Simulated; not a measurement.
# CoHf7O16, PBEsol +U: a self-consistent calculation at fixed positions

Program: an electronic-structure code (development build), plane waves with its own PAW datasets. The cell is a crystal's, with a point defect. It was generated, and needn't be a real material.

## Input

Lengths are in Å, energies in eV and positions fractional. Keys for the starting density, mixing and convergence are left out.

```yaml
crystal:
  lattice:
    - [0.0, 5.12731966, 5.12731966]
    - [5.12731966, 0.0, 5.12731966]
    - [5.12731966, 5.12731966, 0.0]
  atoms:
    - { symbol: Co, position: [0.0, 0.0, 0.0], spin: 4.0 }
    - { symbol: Hf, position: [0.0, 0.0, 0.5] }
    - { symbol: Hf, position: [0.0, 0.5, 0.0] }
    - { symbol: Hf, position: [0.0, 0.5, 0.5] }
    - { symbol: Hf, position: [0.5, 0.0, 0.0] }
    - { symbol: Hf, position: [0.5, 0.0, 0.5] }
    - { symbol: Hf, position: [0.5, 0.5, 0.0] }
    - { symbol: Hf, position: [0.5, 0.5, 0.5] }
    - { symbol: O, position: [0.126510705, 0.126510705, 0.126510705] }
    - { symbol: O, position: [0.126510705, 0.126510705, 0.620467885] }
    - { symbol: O, position: [0.126510705, 0.620467885, 0.126510705] }
    - { symbol: O, position: [0.125, 0.625, 0.625] }
    - { symbol: O, position: [0.620467885, 0.126510705, 0.126510705] }
    - { symbol: O, position: [0.625, 0.125, 0.625] }
    - { symbol: O, position: [0.625, 0.625, 0.125] }
    - { symbol: O, position: [0.625, 0.625, 0.625] }
    - { symbol: O, position: [0.375, 0.375, 0.375] }
    - { symbol: O, position: [0.375, 0.375, 0.875] }
    - { symbol: O, position: [0.375, 0.875, 0.375] }
    - { symbol: O, position: [0.379532115, 0.873489295, 0.873489295] }
    - { symbol: O, position: [0.875, 0.375, 0.375] }
    - { symbol: O, position: [0.873489295, 0.379532115, 0.873489295] }
    - { symbol: O, position: [0.873489295, 0.873489295, 0.379532115] }
    - { symbol: O, position: [0.873489295, 0.873489295, 0.873489295] }
kpoints:
  mp_grid: { grid: [3, 3, 3], shift: [0.0, 0.0, 0.0] }
magnetization:
  spin_polarized: true
scf:
  occupations: { method: fermi_dirac }
hamiltonian:
  pseudopotentials: { kind: paw }
  xc: pbesol
  hubbard:
    projectors: all-electron-ortho-atomic
    sites: [{ species: Co, l: d, u_eff: 2.08 }]
basis:
  ecutwfc: 420
total_charge: -1
```

## Result

- Free energy: -123269.0548 eV per cell, -5136.2106 eV per atom (its zero depends on the PAW datasets)
- Energy extrapolated to zero smearing: -123269.0345 eV per cell
- Valence electrons: 296
- k-points at the start of the run: 14 (the crystal's symmetry wasn't imposed)
- Spin: collinear

Electrons near each atom are the smooth valence density's integral over a sphere (radii in Å: Co 1.39, Hf 1.40, O 0.95). The spheres may overlap, only waves up to 11 Å⁻¹ are summed, and the values aren't ionic charges. The spin moments are the program's own, from other spheres that don't overlap.

| Atom | Electrons | Spin moment, μB |
|---|---|---|
| Co 1 | 15.98 | 2.90 |
| Hf 2 | 24.10 | 0.00 |
| Hf 3 | 24.10 | 0.00 |
| Hf 4 | 24.10 | 0.00 |
| Hf 5 | 24.10 | 0.00 |
| Hf 6 | 24.10 | 0.00 |
| Hf 7 | 24.10 | 0.00 |
| Hf 8 | 24.08 | 0.01 |
| O 9 | 5.72 | 0.10 |
| O 10 | 5.72 | 0.10 |
| O 11 | 5.72 | 0.10 |
| O 12 | 5.78 | 0.01 |
| O 13 | 5.72 | 0.10 |
| O 14 | 5.78 | 0.01 |
| O 15 | 5.78 | 0.01 |
| O 16 | 5.78 | 0.01 |
| O 17 | 5.78 | 0.01 |
| O 18 | 5.78 | 0.01 |
| O 19 | 5.78 | 0.01 |
| O 20 | 5.72 | 0.10 |
| O 21 | 5.78 | 0.01 |
| O 22 | 5.72 | 0.10 |
| O 23 | 5.72 | 0.10 |
| O 24 | 5.72 | 0.10 |

Eigenvalues of the Hubbard occupation matrices (spin up; spin down):

- Co 1 3d: 1.00 1.00 1.00 1.00 1.00; 0.12 0.23 0.37 0.37 1.00

Long-wave Fourier components of the smooth valence density, as its integral over the cell times exp(-iG·r), in electrons:

| h k l | d, Å | Re | Im |
|---|---|---|---|
| 0 0 1 | 5.920 | -7.90 | 0.00 |
| 0 1 0 | 5.920 | -7.90 | 0.00 |
| 1 0 0 | 5.920 | -7.90 | 0.00 |
| 1 1 1 | 5.920 | -7.90 | 0.00 |
| 0 1 1 | 5.127 | -7.95 | 0.00 |
| 1 0 1 | 5.127 | -7.93 | 0.00 |
| 1 1 0 | 5.127 | -7.95 | 0.00 |
| 0 1 -1 | 3.626 | -5.84 | 0.00 |
| 1 0 -1 | 3.626 | -5.89 | 0.00 |
| 1 1 2 | 3.626 | -5.84 | 0.00 |
| 1 2 1 | 3.626 | -5.89 | 0.00 |
| 1 -1 0 | 3.626 | -5.84 | 0.00 |
| 2 1 1 | 3.626 | -5.84 | 0.00 |
| 0 1 2 | 3.092 | -5.28 | 0.00 |

This state isn't known to be the ground state.
